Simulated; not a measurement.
# Ce2Zn6Ge3Hg, a composed functional: a self-consistent calculation at fixed positions

Program: an electronic-structure code (development build), plane waves with its own PAW datasets. The cell is a crystal's, with a point defect. It was generated, and needn't be a real material.

## Input

Lengths are in Å, energies in eV and positions fractional. Keys for the starting density, mixing and convergence are left out.

```yaml
crystal:
  lattice:
    - [4.030837, 6.937077, -0.003592]
    - [-4.032197, 6.937862, -0.007977]
    - [0.002351, -0.003581, 4.304171]
  atoms:
    - { symbol: Ce, position: [0.334344, 0.339681, 0.97525] }
    - { symbol: Ce, position: [0.667382, 0.664649, 0.003539] }
    - { symbol: Zn, position: [0.712463, 0.309754, 0.481897] }
    - { symbol: Zn, position: [0.270174, 0.010792, 0.508514] }
    - { symbol: Zn, position: [0.997149, 0.705318, 0.503462] }
    - { symbol: Ge, position: [0.379533, 0.60654, 0.50387] }
    - { symbol: Ge, position: [0.622623, 0.998339, 0.488245] }
    - { symbol: Ge, position: [0.005795, 0.395291, 0.492366] }
    - { symbol: Zn, position: [0.17734, 0.808998, 0.99499] }
    - { symbol: Zn, position: [0.82628, 0.996108, 0.01219] }
    - { symbol: Zn, position: [0.996582, 0.198946, 0.980608] }
    - { symbol: Hg, position: [0.976701, 0.071167, 0.4638] }
kpoints:
  mp_grid: { grid: [3, 3, 4], shift: [0.5, 0.5, 0.5] }
magnetization:
  spin_polarized: false
scf:
  occupations: { method: fermi_dirac, width: 0.0288 }
  lower_state_search: standard
hamiltonian:
  pseudopotentials: { kind: paw }
  xc: { exchange: r2scan, correlation: pbe }
basis:
  ecutwfc: 500
```

## Result

- Free energy: -59859.0746 eV per cell, -4988.2562 eV per atom (its zero depends on the PAW datasets)
- Energy extrapolated to zero smearing: -59859.0420 eV per cell
- Valence electrons: 158
- k-points at the start of the run: 18
- Spin: not polarised

Electrons near each atom are the smooth valence density's integral over a sphere (radii in Å: Ce 1.40, Zn 1.40, Ge 1.40, Hg 1.40). The spheres may overlap, only waves up to 11 Å⁻¹ are summed, and the values aren't ionic charges.

| Atom | Electrons |
|---|---|
| Ce 1 | 9.25 |
| Ce 2 | 9.21 |
| Zn 3 | 11.97 |
| Zn 4 | 11.55 |
| Zn 5 | 11.18 |
| Ge 6 | 12.96 |
| Ge 7 | 12.89 |
| Ge 8 | 13.08 |
| Zn 9 | 11.27 |
| Zn 10 | 11.42 |
| Zn 11 | 11.60 |
| Hg 12 | 19.53 |

Long-wave Fourier components of the smooth valence density, as its integral over the cell times exp(-iG·r), in electrons:

| h k l | d, Å | Re | Im |
|---|---|---|---|
| 0 1 0 | 6.972 | 21.2 | -7.75 |
| 1 0 0 | 6.971 | 30.5 | 2.44 |
| 1 1 0 | 6.938 | 26.2 | -4.01 |
| 0 0 1 | 4.304 | -35.5 | -3.29 |
| 1 -1 0 | 4.032 | 0.98 | 20.8 |
| 1 2 0 | 4.012 | -6.11 | 2.85 |
| 2 1 0 | 4.011 | 1.54 | -16.1 |
| 0 1 -1 | 3.665 | 0.94 | 9.81 |
| 1 0 1 | 3.663 | 1.25 | -3.94 |
| 1 0 -1 | 3.662 | -7.80 | 0.92 |
| 1 1 -1 | 3.660 | -1.48 | 7.12 |
| 0 1 1 | 3.659 | -1.60 | 3.06 |
| 1 1 1 | 3.655 | -1.22 | 1.03 |
| 0 2 0 | 3.486 | 9.04 | -9.32 |

This state isn't known to be the ground state.
